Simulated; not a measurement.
# Se6Ga4, BLYP: a self-consistent calculation at fixed positions

Program: an electronic-structure code (development build), plane waves with its own PAW datasets. The cell is a slab in vacuum. It was generated, and needn't be a real material.

## Input

Lengths are in Å, energies in eV and positions fractional. Keys for the starting density, mixing and convergence are left out.

```yaml
crystal:
  lattice:
    - [7.109004, 0.0, 0.0]
    - [3.750375, -6.289084, 0.0]
    - [0.0, 0.0, 21.80918367]
  atoms:
    - { symbol: Se, position: [0.851615, 0.844623, 0.48555993] }
    - { symbol: Se, position: [0.56576, 0.463843, 0.54771653] }
    - { symbol: Ga, position: [0.350724, 0.251217, 0.60002596] }
    - { symbol: Ga, position: [0.853632, 0.80679, 0.61025593] }
    - { symbol: Ga, position: [0.916525, 0.256655, 0.59453533] }
    - { symbol: Ga, position: [0.067882, 0.416589, 0.44123934] }
    - { symbol: Se, position: [0.901161, 0.28542, 0.38974407] }
    - { symbol: Se, position: [0.395339, 0.741844, 0.39366606] }
    - { symbol: Se, position: [0.360433, 0.297655, 0.4090922] }
    - { symbol: Se, position: [0.206059, 0.099914, 0.54136637] }
kpoints:
  mp_grid: { grid: [3, 3, 1], shift: [0.5, 0.5, 0.0] }
magnetization:
  spin_polarized: false
scf:
  occupations: { method: gaussian, width: 0.0484 }
  lower_state_search: "off"
hamiltonian:
  pseudopotentials: { kind: paw }
  xc: blyp
efield:
  axis: 3
  dipole_correction: true
  amplitude: 0.24
basis:
  ecutwfc: 420
```

## Result

- Free energy: -48047.3328 eV per cell, -4804.7333 eV per atom (its zero depends on the PAW datasets)
- Energy extrapolated to zero smearing: -48047.3207 eV per cell
- Valence electrons: 148
- k-points at the start of the run: 5
- Spin: not polarised

Electrons near each atom are the smooth valence density's integral over a sphere (radii in Å: Se 1.40, Ga 1.40). The spheres may overlap, only waves up to 11 Å⁻¹ are summed, and the values aren't ionic charges.

| Atom | Electrons |
|---|---|
| Se 1 | 14.71 |
| Se 2 | 14.77 |
| Ga 3 | 11.85 |
| Ga 4 | 11.54 |
| Ga 5 | 12.16 |
| Ga 6 | 12.79 |
| Se 7 | 14.85 |
| Se 8 | 14.47 |
| Se 9 | 15.21 |
| Se 10 | 15.26 |

Long-wave Fourier components of the smooth valence density, as its integral over the cell times exp(-iG·r), in electrons:

| h k l | d, Å | Re | Im |
|---|---|---|---|
| 0 0 1 | 21.809 | -127 | -3.05 |
| 0 0 2 | 10.905 | 74.3 | 3.46 |
| 0 0 3 | 7.270 | -11.9 | -0.23 |
| 0 1 0 | 6.289 | -9.13 | -31.3 |
| 1 1 0 | 6.271 | -10.1 | -9.35 |
| 1 0 0 | 6.106 | 11.1 | -7.04 |
| 0 1 1 | 6.043 | 8.42 | 35.1 |
| 0 1 -1 | 6.043 | 6.42 | 17.6 |
| 1 1 1 | 6.027 | 1.24 | 3.06 |
| 1 1 -1 | 6.027 | 17.7 | 11.0 |
| 1 0 1 | 5.880 | -18.4 | 9.10 |
| 1 0 -1 | 5.880 | -1.48 | 3.11 |
| 0 0 4 | 5.452 | -36.0 | -5.48 |
| 0 1 2 | 5.448 | -5.79 | -26.9 |

This state isn't known to be the ground state.
